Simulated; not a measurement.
# Sc2Cd6, a composed functional: a self-consistent calculation at fixed positions

Program: an electronic-structure code (development build), plane waves with its own PAW datasets. The cell is strained, with displaced atoms. It was generated, and needn't be a real material.

## Input

Lengths are in Å, energies in eV and positions fractional. Keys for the starting density, mixing and convergence are left out.

```yaml
crystal:
  lattice:
    - [3.224048, 5.583085, 0.089744]
    - [-3.202333, 5.570548, 0.05419]
    - [0.027258, 0.06371, 4.870546]
  atoms:
    - { symbol: Sc, position: [0.324528, 0.354102, 0.250162] }
    - { symbol: Sc, position: [0.659791, 0.663754, 0.735193] }
    - { symbol: Cd, position: [0.829966, 0.838765, 0.247962] }
    - { symbol: Cd, position: [0.153951, 0.690305, 0.78155] }
    - { symbol: Cd, position: [0.319617, 0.837182, 0.225595] }
    - { symbol: Cd, position: [0.176694, 0.165947, 0.76259] }
    - { symbol: Cd, position: [0.824255, 0.327849, 0.257716] }
    - { symbol: Cd, position: [0.645285, 0.182786, 0.762344] }
kpoints:
  mp_grid: { grid: [3, 3, 4], shift: [0.0, 0.5, 0.5] }
magnetization:
  spin_polarized: false
scf:
  occupations: { method: fermi_dirac, width: 0.0681 }
  lower_state_search: "off"
hamiltonian:
  pseudopotentials: { kind: paw }
  xc: { exchange: rpw86, correlation: vwn5 }
basis:
  ecutwfc: 420
```

## Result

- Free energy: -54497.0263 eV per cell, -6812.1283 eV per atom (its zero depends on the PAW datasets)
- Energy extrapolated to zero smearing: -54496.9736 eV per cell
- Valence electrons: 142
- k-points at the start of the run: 18
- Spin: not polarised

Electrons near each atom are the smooth valence density's integral over a sphere (radii in Å: Sc 1.40, Cd 1.40). The spheres may overlap, only waves up to 11 Å⁻¹ are summed, and the values aren't ionic charges.

| Atom | Electrons |
|---|---|
| Sc 1 | 9.50 |
| Sc 2 | 9.48 |
| Cd 3 | 18.85 |
| Cd 4 | 18.88 |
| Cd 5 | 18.87 |
| Cd 6 | 18.85 |
| Cd 7 | 18.85 |
| Cd 8 | 18.86 |

Long-wave Fourier components of the smooth valence density, as its integral over the cell times exp(-iG·r), in electrons:

| h k l | d, Å | Re | Im |
|---|---|---|---|
| 1 0 0 | 5.577 | 6.99 | -1.57 |
| 1 1 0 | 5.575 | 11.7 | 1.79 |
| 0 1 0 | 5.559 | 9.60 | 0.11 |
| 0 0 1 | 4.869 | 7.15 | -0.26 |
| 1 1 1 | 3.716 | -8.90 | -0.60 |
| 1 0 1 | 3.709 | 15.1 | -8.29 |
| 0 1 1 | 3.669 | 15.2 | 3.23 |
| 0 1 -1 | 3.657 | -11.2 | 2.50 |
| 1 0 -1 | 3.627 | -13.7 | -3.30 |
| 1 1 -1 | 3.621 | 14.1 | 4.52 |
| 2 1 0 | 3.223 | -14.7 | -0.03 |
| 1 -1 0 | 3.213 | -14.3 | -7.13 |
| 1 2 0 | 3.212 | -14.7 | 1.42 |
| 2 0 0 | 2.788 | -44.2 | -4.22 |

This state isn't known to be the ground state.
